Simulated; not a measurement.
# RbHgN3O6, r2SCAN: a self-consistent calculation at fixed positions

Program: an electronic-structure code (development build), plane waves with its own PAW datasets. The cell is a known structure type with other elements put in, at an estimated volume. It was generated, and needn't be a real material.

## Input

Lengths are in Å, energies in eV and positions fractional. Keys for the starting density, mixing and convergence are left out.

```yaml
crystal:
  lattice:
    - [5.385218, 0.0, 0.0]
    - [0.0, 5.385218, 0.0]
    - [0.0, 0.0, 5.385218]
  atoms:
    - { symbol: Rb, position: [0.0, 0.0, 0.0] }
    - { symbol: Hg, position: [0.5, 0.5, 0.5] }
    - { symbol: "N", position: [0.0, 0.5, 0.5] }
    - { symbol: "N", position: [0.5, 0.0, 0.5] }
    - { symbol: "N", position: [0.5, 0.5, 0.0] }
    - { symbol: O, position: [0.0, 0.24, 0.5] }
    - { symbol: O, position: [0.0, 0.76, 0.5] }
    - { symbol: O, position: [0.5, 0.0, 0.24] }
    - { symbol: O, position: [0.5, 0.0, 0.76] }
    - { symbol: O, position: [0.24, 0.5, 0.0] }
    - { symbol: O, position: [0.76, 0.5, 0.0] }
kpoints:
  mp_grid: { grid: [4, 4, 4], shift: [0.0, 0.0, 0.0] }
magnetization:
  spin_polarized: false
scf:
  occupations: { method: methfessel_paxton, width: 0.0349 }
  lower_state_search: "off"
hamiltonian:
  pseudopotentials: { kind: paw }
  xc: r2scan
basis:
  ecutwfc: 500
```

## Result

- Free energy: -21646.6789 eV per cell, -1967.8799 eV per atom (its zero depends on the PAW datasets)
- Energy extrapolated to zero smearing: -21646.6783 eV per cell
- Valence electrons: 80
- k-points at the start of the run: 11
- Spin: not polarised

Electrons near each atom are the smooth valence density's integral over a sphere (radii in Å: Rb 1.40, Hg 1.40, N 1.02, O 0.95). The spheres may overlap, only waves up to 11 Å⁻¹ are summed, and the values aren't ionic charges.

| Atom | Electrons |
|---|---|
| Rb 1 | 7.47 |
| Hg 2 | 18.48 |
| N 3 | 5.06 |
| N 4 | 5.06 |
| N 5 | 5.06 |
| O 6 | 5.57 |
| O 7 | 5.57 |
| O 8 | 5.57 |
| O 9 | 5.57 |
| O 10 | 5.57 |
| O 11 | 5.57 |

Long-wave Fourier components of the smooth valence density, as its integral over the cell times exp(-iG·r), in electrons:

| h k l | d, Å | Re | Im |
|---|---|---|---|
| 0 0 1 | 5.385 | -13.8 | 0.00 |
| 0 1 0 | 5.385 | -13.8 | 0.00 |
| 1 0 0 | 5.385 | -13.8 | 0.00 |
| 0 1 1 | 3.808 | 6.72 | 0.00 |
| 0 1 -1 | 3.808 | 6.72 | 0.00 |
| 1 0 1 | 3.808 | 6.72 | 0.00 |
| 1 0 -1 | 3.808 | 6.72 | 0.00 |
| 1 1 0 | 3.808 | 6.72 | 0.00 |
| 1 -1 0 | 3.808 | 6.72 | 0.00 |
| 1 1 1 | 3.109 | -0.73 | 0.00 |
| 1 1 -1 | 3.109 | -0.73 | 0.00 |
| 1 -1 1 | 3.109 | -0.73 | 0.00 |
| 1 -1 -1 | 3.109 | -0.73 | 0.00 |
| 0 0 2 | 2.693 | 31.0 | 0.00 |

This state isn't known to be the ground state.
